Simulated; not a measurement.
# BiGd2O2, PBE: a self-consistent calculation at fixed positions

Program: an electronic-structure code (development build), plane waves with its own PAW datasets. The cell is a crystal's, with a point defect. It was generated, and needn't be a real material.

## Input

Lengths are in Å, energies in eV and positions fractional. Keys for the starting density, mixing and convergence are left out.

```yaml
crystal:
  lattice:
    - [4.184634, -0.085392, 0.059181]
    - [-0.085392, 4.220716, 0.022998]
    - [0.098225, 0.038171, 7.060851]
  atoms:
    - { symbol: Bi, position: [0.475368, 0.012443, 0.783848] }
    - { symbol: Gd, position: [0.015202, 0.513956, 0.63644] }
    - { symbol: Gd, position: [0.49202, 0.030879, 0.35219] }
    - { symbol: O, position: [0.033424, 0.008477, 0.001865] }
    - { symbol: O, position: [0.506305, 0.473285, 0.991118] }
kpoints:
  mp_grid: { grid: [4, 4, 3], shift: [0.0, 0.0, 0.0] }
magnetization:
  spin_polarized: false
scf:
  occupations: { method: methfessel_paxton, width: 0.0484 }
hamiltonian:
  pseudopotentials: { kind: paw }
  xc: pbe
basis:
  ecutwfc: 420
```

## Result

- Free energy: -32177.3036 eV per cell, -6435.4607 eV per atom (its zero depends on the PAW datasets)
- Energy extrapolated to zero smearing: -32177.3049 eV per cell
- Valence electrons: 63
- k-points at the start of the run: 26
- Spin: not polarised

Electrons near each atom are the smooth valence density's integral over a sphere (radii in Å: Bi 1.40, Gd 1.40, O 0.95). The spheres may overlap, only waves up to 11 Å⁻¹ are summed, and the values aren't ionic charges.

| Atom | Electrons |
|---|---|
| Bi 1 | 12.80 |
| Gd 2 | 15.87 |
| Gd 3 | 15.75 |
| O 4 | 5.36 |
| O 5 | 5.36 |

Long-wave Fourier components of the smooth valence density, as its integral over the cell times exp(-iG·r), in electrons:

| h k l | d, Å | Re | Im |
|---|---|---|---|
| 0 0 1 | 7.058 | -5.61 | 12.4 |
| 0 1 0 | 4.218 | 10.2 | -3.36 |
| 1 0 0 | 4.181 | -10.3 | -4.42 |
| 1 0 1 | 3.643 | -0.68 | 9.36 |
| 0 1 1 | 3.639 | 0.70 | -10.3 |
| 0 1 -1 | 3.602 | 4.47 | 9.20 |
| 1 0 -1 | 3.553 | -4.15 | -9.22 |
| 0 0 2 | 3.529 | -3.24 | 3.45 |
| 1 -1 0 | 3.032 | -19.7 | -5.96 |
| 1 1 0 | 2.910 | -19.2 | 2.17 |
| 1 -1 1 | 2.798 | 18.6 | -6.95 |
| 1 -1 -1 | 2.773 | 19.2 | 5.95 |
| 1 0 2 | 2.735 | 7.55 | -21.8 |
| 0 1 2 | 2.722 | -4.77 | 21.0 |

This state isn't known to be the ground state.
